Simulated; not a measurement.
# Ge6Lu6Ir4, PBE: a self-consistent calculation at fixed positions

Program: an electronic-structure code (development build), plane waves with its own PAW datasets. The cell is a slab in vacuum. It was generated, and needn't be a real material.

## Input

Lengths are in Å, energies in eV and positions fractional. Keys for the starting density, mixing and convergence are left out.

```yaml
crystal:
  lattice:
    - [5.589229, 0.0, 0.0]
    - [-0.427811, 14.054301, 0.0]
    - [0.0, 0.0, 16.334908]
  atoms:
    - { symbol: Ge, position: [0.4659, 0.740402, 0.123994] }
    - { symbol: Ge, position: [0.955582, 0.243005, 0.195379] }
    - { symbol: Lu, position: [0.201559, 0.890415, 0.02085] }
    - { symbol: Lu, position: [0.909622, 0.407805, 0.059247] }
    - { symbol: Lu, position: [0.899882, 0.11349, 0.054399] }
    - { symbol: Lu, position: [0.201439, 0.612638, 0.009819] }
    - { symbol: Ir, position: [0.739814, 0.904768, 0.08483] }
    - { symbol: Ir, position: [0.628981, 0.400106, 0.211144] }
    - { symbol: Ir, position: [0.662684, 0.098595, 0.225623] }
    - { symbol: Ir, position: [0.693537, 0.617296, 0.087336] }
    - { symbol: Ge, position: [0.985577, 0.964945, 0.174529] }
    - { symbol: Ge, position: [0.418151, 0.470196, 0.125849] }
    - { symbol: Ge, position: [0.420632, 0.031285, 0.11737] }
    - { symbol: Ge, position: [0.981382, 0.532795, 0.178527] }
    - { symbol: Lu, position: [0.920301, 0.758738, 0.185743] }
    - { symbol: Lu, position: [0.402325, 0.254006, 0.123087] }
kpoints:
  mp_grid: { grid: [3, 2, 1], shift: [0.5, 0.5, 0.0] }
magnetization:
  spin_polarized: false
scf:
  occupations: { method: fermi_dirac }
  lower_state_search: "off"
hamiltonian:
  pseudopotentials: { kind: paw }
  xc: pbe
basis:
  ecutwfc: 420
```

## Result

- Free energy: -161899.1844 eV per cell, -10118.6990 eV per atom (its zero depends on the PAW datasets)
- Energy extrapolated to zero smearing: -161898.9689 eV per cell
- Valence electrons: 302
- k-points at the start of the run: 3
- Spin: not polarised

Electrons near each atom are the smooth valence density's integral over a sphere (radii in Å: Ge 1.40, Lu 1.40, Ir 1.40). The spheres may overlap, only waves up to 11 Å⁻¹ are summed, and the values aren't ionic charges.

| Atom | Electrons |
|---|---|
| Ge 1 | 13.22 |
| Ge 2 | 12.81 |
| Lu 3 | 22.83 |
| Lu 4 | 22.85 |
| Lu 5 | 22.74 |
| Lu 6 | 22.73 |
| Ir 7 | 16.16 |
| Ir 8 | 16.13 |
| Ir 9 | 15.80 |
| Ir 10 | 16.09 |
| Ge 11 | 13.33 |
| Ge 12 | 13.53 |
| Ge 13 | 13.10 |
| Ge 14 | 12.95 |
| Lu 15 | 22.88 |
| Lu 16 | 22.84 |

Long-wave Fourier components of the smooth valence density, as its integral over the cell times exp(-iG·r), in electrons:

| h k l | d, Å | Re | Im |
|---|---|---|---|
| 0 0 1 | 16.335 | 204 | -178 |
| 0 1 0 | 14.054 | 0.24 | 3.58 |
| 0 1 1 | 10.654 | -12.6 | 12.4 |
| 0 1 -1 | 10.654 | 10.9 | 14.4 |
| 0 0 2 | 8.168 | 26.6 | -189 |
| 0 1 2 | 7.062 | -4.74 | 24.3 |
| 0 1 -2 | 7.062 | 4.17 | 23.4 |
| 0 2 0 | 7.027 | 13.5 | -1.63 |
| 0 2 1 | 6.455 | 18.0 | 0.62 |
| 0 2 -1 | 6.455 | 14.3 | -3.01 |
| 1 0 0 | 5.587 | 29.6 | 23.2 |
| 0 0 3 | 5.445 | -49.9 | -80.9 |
| 0 2 2 | 5.327 | 26.8 | -5.01 |
| 0 2 -2 | 5.327 | 17.0 | -1.25 |

This state isn't known to be the ground state.
